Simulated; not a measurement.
# RbIO3, r2SCAN with spin-orbit coupling: a self-consistent calculation at fixed positions

Program: an electronic-structure code (development build), plane waves with its own PAW datasets. The cell is strained, with displaced atoms. It was generated, and needn't be a real material.

## Input

Lengths are in Å, energies in eV and positions fractional. Keys for the starting density, mixing and convergence are left out.

```yaml
crystal:
  lattice:
    - [4.420066, -0.031711, 0.03773]
    - [-0.031711, 4.457222, -0.123888]
    - [0.03773, -0.123888, 4.382897]
  atoms:
    - { symbol: Rb, position: [0.996385, 0.005248, 0.009731] }
    - { symbol: I, position: [0.498547, 0.507309, 0.516678] }
    - { symbol: O, position: [0.500159, 0.481444, 0.004505] }
    - { symbol: O, position: [0.997703, 0.492546, 0.495906] }
    - { symbol: O, position: [0.504489, 0.002346, 0.501009] }
kpoints:
  mp_grid: { grid: [4, 4, 4], shift: [0.5, 0.5, 0.0] }
magnetization:
  noncollinear: true
  spin_orbit: true
scf:
  occupations: { method: fermi_dirac }
hamiltonian:
  pseudopotentials: { kind: paw_fr }
  xc: r2scan
basis:
  ecutwfc: 500
```

## Result

- Free energy: -12490.8169 eV per cell, -2498.1634 eV per atom (its zero depends on the PAW datasets)
- Energy extrapolated to zero smearing: -12490.8146 eV per cell
- Valence electrons: 44
- k-points at the start of the run: 32
- Spin: spinor wavefunctions, with every site's spin moment under 0.01 μB

Electrons near each atom are the smooth valence density's integral over a sphere (radii in Å: Rb 1.40, I 1.40, O 0.95). The spheres may overlap, only waves up to 11 Å⁻¹ are summed, and the values aren't ionic charges.

| Atom | Electrons |
|---|---|
| Rb 1 | 7.48 |
| I 2 | 14.77 |
| O 3 | 5.56 |
| O 4 | 5.54 |
| O 5 | 5.53 |

Long-wave Fourier components of the smooth valence density, as the integral over the cell of the density times exp(-iG·r), in electrons:

| h k l | d, Å | Re | Im |
|---|---|---|---|
| 0 1 0 | 4.452 | -11.8 | -0.58 |
| 1 0 0 | 4.419 | -11.8 | 0.26 |
| 0 0 1 | 4.377 | -11.7 | 0.68 |
| 0 1 -1 | 3.212 | 10.2 | 0.19 |
| 1 -1 0 | 3.158 | 9.93 | 0.48 |
| 1 0 1 | 3.136 | 9.85 | -1.35 |
| 1 1 0 | 3.115 | 9.82 | 0.03 |
| 1 0 -1 | 3.084 | 9.65 | 1.33 |
| 0 1 1 | 3.038 | 9.46 | -1.87 |
| 1 -1 1 | 2.626 | 6.78 | -0.28 |
| 1 1 -1 | 2.572 | 6.59 | 0.15 |
| 1 1 1 | 2.506 | 6.42 | 1.45 |
| 1 -1 -1 | 2.501 | 6.42 | -1.57 |
| 0 2 0 | 2.226 | 20.0 | 0.15 |

This state isn't known to be the ground state.
